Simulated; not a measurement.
# Li4Sn2Cu2, PBE: a self-consistent calculation at fixed positions

Program: an electronic-structure code (development build), plane waves with its own PAW datasets. The cell is disordered. It was generated, and needn't be a real material.

## Input

Lengths are in Å, energies in eV and positions fractional. Keys for the starting density, mixing and convergence are left out.

```yaml
crystal:
  lattice:
    - [4.464683, 1.1056, 0.525216]
    - [0.341696, 5.319742, -0.490249]
    - [-0.444389, 0.660169, 5.246717]
  atoms:
    - { symbol: Li, position: [0.245354, 0.229029, 0.618204] }
    - { symbol: Li, position: [0.684304, 0.014078, 0.23801] }
    - { symbol: Sn, position: [0.147881, 0.293592, 0.151717] }
    - { symbol: Sn, position: [0.340911, 0.847073, 0.93054] }
    - { symbol: Cu, position: [0.612238, 0.349183, 0.886589] }
    - { symbol: Cu, position: [0.217162, 0.809239, 0.409832] }
    - { symbol: Li, position: [0.751442, 0.544962, 0.475492] }
    - { symbol: Li, position: [0.901062, 0.680321, 0.876716] }
kpoints:
  mp_grid: { grid: [4, 4, 4], shift: [0.5, 0.0, 0.5] }
magnetization:
  spin_polarized: false
scf:
  occupations: { method: fermi_dirac }
  lower_state_search: "off"
hamiltonian:
  pseudopotentials: { kind: paw }
  xc: pbe
basis:
  ecutwfc: 420
```

## Result

- Free energy: -26116.2146 eV per cell, -3264.5268 eV per atom (its zero depends on the PAW datasets)
- Energy extrapolated to zero smearing: -26116.1565 eV per cell
- Valence electrons: 78
- k-points at the start of the run: 32
- Spin: not polarised

Electrons near each atom are the smooth valence density's integral over a sphere (radii in Å: Li 1.40, Sn 1.40, Cu 1.40). The spheres may overlap, only waves up to 11 Å⁻¹ are summed, and the values aren't ionic charges.

| Atom | Electrons |
|---|---|
| Li 1 | 3.03 |
| Li 2 | 2.96 |
| Sn 3 | 12.52 |
| Sn 4 | 12.53 |
| Cu 5 | 18.50 |
| Cu 6 | 18.40 |
| Li 7 | 2.87 |
| Li 8 | 3.15 |

Long-wave Fourier components of the smooth valence density, as the integral over the cell of the density times exp(-iG·r), in electrons:

| h k l | d, Å | Re | Im |
|---|---|---|---|
| 0 0 1 | 5.296 | 13.2 | -1.90 |
| 0 1 0 | 5.125 | -1.00 | 0.68 |
| 1 0 0 | 4.426 | -7.60 | -19.5 |
| 1 1 0 | 3.960 | 20.7 | -11.0 |
| 0 1 1 | 3.703 | -1.69 | -24.9 |
| 0 1 -1 | 3.664 | -12.5 | -11.1 |
| 1 0 1 | 3.493 | -26.7 | -4.35 |
| 1 0 -1 | 3.307 | 2.79 | 23.3 |
| 1 1 1 | 3.263 | -4.26 | 6.50 |
| 1 1 -1 | 3.087 | -0.68 | -8.77 |
| 1 -1 0 | 2.956 | -14.6 | -18.4 |
| 0 0 2 | 2.648 | 10.1 | 24.9 |
| 1 -1 1 | 2.616 | 15.4 | 0.67 |
| 0 2 0 | 2.563 | -22.1 | 29.1 |

This state isn't known to be the ground state.
